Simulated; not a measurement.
# Cu2P2S2, r2SCAN: a self-consistent calculation at fixed positions

Program: an electronic-structure code (development build), plane waves with its own PAW datasets. The cell is a known structure type with other elements put in, at an estimated volume. It was generated, and needn't be a real material.

## Input

Lengths are in Å, energies in eV and positions fractional. Keys for the starting density, mixing and convergence are left out.

```yaml
crystal:
  lattice:
    - [4.7089525, 0.0, 0.0]
    - [0.0, 5.65499541, 0.0]
    - [0.0, 0.0, 3.48653833]
  atoms:
    - { symbol: Cu, position: [0.2806, 0.0, 0.0] }
    - { symbol: Cu, position: [0.7194, 0.5, 0.5] }
    - { symbol: P, position: [0.0412, 0.374, 0.0] }
    - { symbol: P, position: [0.9588, 0.874, 0.5] }
    - { symbol: S, position: [0.454, 0.6337, 0.0] }
    - { symbol: S, position: [0.546, 0.1337, 0.5] }
kpoints:
  mp_grid: { grid: [4, 3, 5], shift: [0.0, 0.5, 0.5] }
magnetization:
  spin_polarized: false
scf:
  occupations: { method: fermi_dirac }
  lower_state_search: "off"
hamiltonian:
  pseudopotentials: { kind: paw }
  xc: r2scan
basis:
  ecutwfc: 500
```

## Result

- Free energy: -16591.9028 eV per cell, -2765.3171 eV per atom (its zero depends on the PAW datasets)
- Energy extrapolated to zero smearing: -16591.8644 eV per cell
- Valence electrons: 60
- k-points at the start of the run: 18
- Spin: not polarised

Electrons near each atom are the smooth valence density's integral over a sphere (radii in Å: Cu 1.40, P 1.39, S 1.32). The spheres may overlap, only waves up to 11 Å⁻¹ are summed, and the values aren't ionic charges.

| Atom | Electrons |
|---|---|
| Cu 1 | 19.13 |
| Cu 2 | 19.13 |
| P 3 | 4.32 |
| P 4 | 4.32 |
| S 5 | 5.45 |
| S 6 | 5.45 |

Long-wave Fourier components of the smooth valence density, as its integral over the cell times exp(-iG·r), in electrons:

| h k l | d, Å | Re | Im |
|---|---|---|---|
| 1 0 0 | 4.709 | -8.31 | 0.00 |
| 1 1 0 | 3.619 | 0.56 | -28.6 |
| 1 -1 0 | 3.619 | -0.56 | -28.6 |
| 0 1 1 | 2.968 | 23.3 | 1.43 |
| 0 1 -1 | 2.968 | 23.3 | 1.43 |
| 0 2 0 | 2.828 | 27.8 | -1.72 |
| 1 0 1 | 2.802 | 0.00 | -29.7 |
| 1 0 -1 | 2.802 | 0.00 | -29.7 |
| 1 1 1 | 2.511 | -4.13 | -3.92 |
| 1 1 -1 | 2.511 | -4.13 | -3.92 |
| 1 -1 1 | 2.511 | -4.13 | 3.92 |
| 1 -1 -1 | 2.511 | -4.13 | 3.92 |
| 1 2 0 | 2.424 | -4.62 | 4.90 |
| 1 -2 0 | 2.424 | -4.62 | -4.90 |

This state isn't known to be the ground state.
